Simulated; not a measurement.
# In2Co3S2, r2SCAN: a self-consistent calculation at fixed positions

Program: an electronic-structure code (development build), plane waves with its own PAW datasets. The cell is strained, with displaced atoms. It was generated, and needn't be a real material.

## Input

Lengths are in Å, energies in eV and positions fractional. Keys for the starting density, mixing and convergence are left out.

```yaml
crystal:
  lattice:
    - [-0.045214, -3.06589, 4.378258]
    - [2.647152, -1.668442, -4.431921]
    - [2.899038, 1.663946, 4.371874]
  atoms:
    - { symbol: In, position: [0.001727, 0.008391, 0.995562] }
    - { symbol: Co, position: [0.985483, 0.509017, 0.518508] }
    - { symbol: Co, position: [0.480861, 0.975334, 0.490027] }
    - { symbol: Co, position: [0.013105, 0.994584, 0.503075] }
    - { symbol: S, position: [0.754508, 0.288967, 0.839143] }
    - { symbol: S, position: [0.2808, 0.749928, 0.19467] }
    - { symbol: In, position: [0.473803, 0.480869, 0.498376] }
kpoints:
  mp_grid: { grid: [4, 4, 4], shift: [0.0, 0.5, 0.0] }
magnetization:
  spin_polarized: true
scf:
  occupations: { method: fermi_dirac }
hamiltonian:
  pseudopotentials: { kind: paw }
  xc: r2scan
basis:
  ecutwfc: 500
```

## Result

- Free energy: -28431.3787 eV per cell, -4061.6255 eV per atom (its zero depends on the PAW datasets)
- Energy extrapolated to zero smearing: -28431.3214 eV per cell
- Valence electrons: 89
- k-points at the start of the run: 32
- Spin: collinear
- Total spin moment of the cell: about 3.0 μB

Electrons near each atom are the smooth valence density's integral over a sphere (radii in Å: In 1.40, Co 1.39, S 1.32). The spheres may overlap, only waves up to 11 Å⁻¹ are summed, and the values aren't ionic charges. The spin moments are the program's own, from other spheres that don't overlap.

| Atom | Electrons | Spin moment, μB |
|---|---|---|
| In 1 | 11.42 | -0.03 |
| Co 2 | 17.03 | 1.15 |
| Co 3 | 17.24 | 1.06 |
| Co 4 | 17.27 | 1.03 |
| S 5 | 5.55 | -0.01 |
| S 6 | 6.02 | -0.02 |
| In 7 | 11.53 | -0.04 |

Long-wave Fourier components of the smooth valence density, as its integral over the cell times exp(-iG·r), in electrons:

| h k l | d, Å | Re | Im |
|---|---|---|---|
| 0 0 1 | 4.583 | -40.6 | 0.87 |
| 0 1 0 | 4.449 | 13.5 | 2.04 |
| 1 0 0 | 4.417 | 14.1 | -3.26 |
| 1 -1 1 | 4.394 | 12.7 | 3.19 |
| 0 1 -1 | 3.891 | -2.80 | -0.84 |
| 1 -1 0 | 3.880 | -2.95 | -2.55 |
| 1 0 1 | 3.816 | -2.79 | 7.53 |
| 1 0 -1 | 2.784 | 6.04 | -0.18 |
| 0 1 1 | 2.772 | 5.64 | -5.03 |
| 1 -1 2 | 2.748 | 5.10 | -1.55 |
| 1 -2 1 | 2.712 | 6.05 | -0.02 |
| 1 1 0 | 2.701 | 6.03 | -3.81 |
| 2 -1 1 | 2.672 | 5.80 | 3.27 |
| 1 -1 -1 | 2.382 | 8.56 | 2.49 |

This state isn't known to be the ground state.
